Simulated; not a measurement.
# Si4Nb4Rh4, r2SCAN: a self-consistent calculation at fixed positions

Program: an electronic-structure code (development build), plane waves with its own PAW datasets. The cell is a known structure type with other elements put in, at an estimated volume. It was generated, and needn't be a real material.

## Input

Lengths are in Å, energies in eV and positions fractional. Keys for the starting density, mixing and convergence are left out.

```yaml
crystal:
  lattice:
    - [6.301166, 0.0, 0.0]
    - [0.0, 3.708839, 0.0]
    - [0.0, 0.0, 7.223674]
  atoms:
    - { symbol: Si, position: [0.7788, 0.25, 0.6345] }
    - { symbol: Si, position: [0.7212, 0.75, 0.1345] }
    - { symbol: Si, position: [0.2788, 0.25, 0.8655] }
    - { symbol: Si, position: [0.2212, 0.75, 0.3655] }
    - { symbol: Nb, position: [0.0263, 0.25, 0.1728] }
    - { symbol: Nb, position: [0.4737, 0.75, 0.6728] }
    - { symbol: Nb, position: [0.5263, 0.25, 0.3272] }
    - { symbol: Nb, position: [0.9737, 0.75, 0.8272] }
    - { symbol: Rh, position: [0.1473, 0.25, 0.5659] }
    - { symbol: Rh, position: [0.3527, 0.75, 0.0659] }
    - { symbol: Rh, position: [0.6473, 0.25, 0.9341] }
    - { symbol: Rh, position: [0.8527, 0.75, 0.4341] }
kpoints:
  mp_grid: { grid: [3, 5, 3], shift: [0.0, 0.5, 0.0] }
magnetization:
  spin_polarized: false
scf:
  occupations: { method: fermi_dirac }
  lower_state_search: "off"
hamiltonian:
  pseudopotentials: { kind: paw }
  xc: r2scan
basis:
  ecutwfc: 500
```

## Result

- Free energy: -46482.5881 eV per cell, -3873.5490 eV per atom (its zero depends on the PAW datasets)
- Energy extrapolated to zero smearing: -46482.5185 eV per cell
- Valence electrons: 136
- k-points at the start of the run: 12
- Spin: not polarised

Electrons near each atom are the smooth valence density's integral over a sphere (radii in Å: Si 1.40, Nb 1.40, Rh 1.40). The spheres may overlap, only waves up to 11 Å⁻¹ are summed, and the values aren't ionic charges.

| Atom | Electrons |
|---|---|
| Si 1 | 4.27 |
| Si 2 | 4.27 |
| Si 3 | 4.27 |
| Si 4 | 4.27 |
| Nb 5 | 11.40 |
| Nb 6 | 11.40 |
| Nb 7 | 11.40 |
| Nb 8 | 11.40 |
| Rh 9 | 16.84 |
| Rh 10 | 16.84 |
| Rh 11 | 16.84 |
| Rh 12 | 16.84 |

Long-wave Fourier components of the smooth valence density, as its integral over the cell times exp(-iG·r), in electrons:

| h k l | d, Å | Re | Im |
|---|---|---|---|
| 1 0 1 | 4.748 | -13.9 | 0.00 |
| 1 0 -1 | 4.748 | -13.9 | 0.00 |
| 0 0 2 | 3.612 | 14.1 | 0.00 |
| 0 1 1 | 3.299 | -3.57 | 0.00 |
| 0 1 -1 | 3.299 | 3.57 | 0.00 |
| 2 0 0 | 3.151 | 9.85 | 0.00 |
| 1 0 2 | 3.134 | -25.2 | 0.00 |
| 1 0 -2 | 3.134 | 25.2 | 0.00 |
| 1 1 1 | 2.923 | 26.0 | 0.00 |
| 1 1 -1 | 2.923 | 26.0 | 0.00 |
| 1 -1 1 | 2.923 | -26.0 | 0.00 |
| 1 -1 -1 | 2.923 | -26.0 | 0.00 |
| 2 0 1 | 2.888 | 7.58 | 0.00 |
| 2 0 -1 | 2.888 | -7.58 | 0.00 |

This state isn't known to be the ground state.
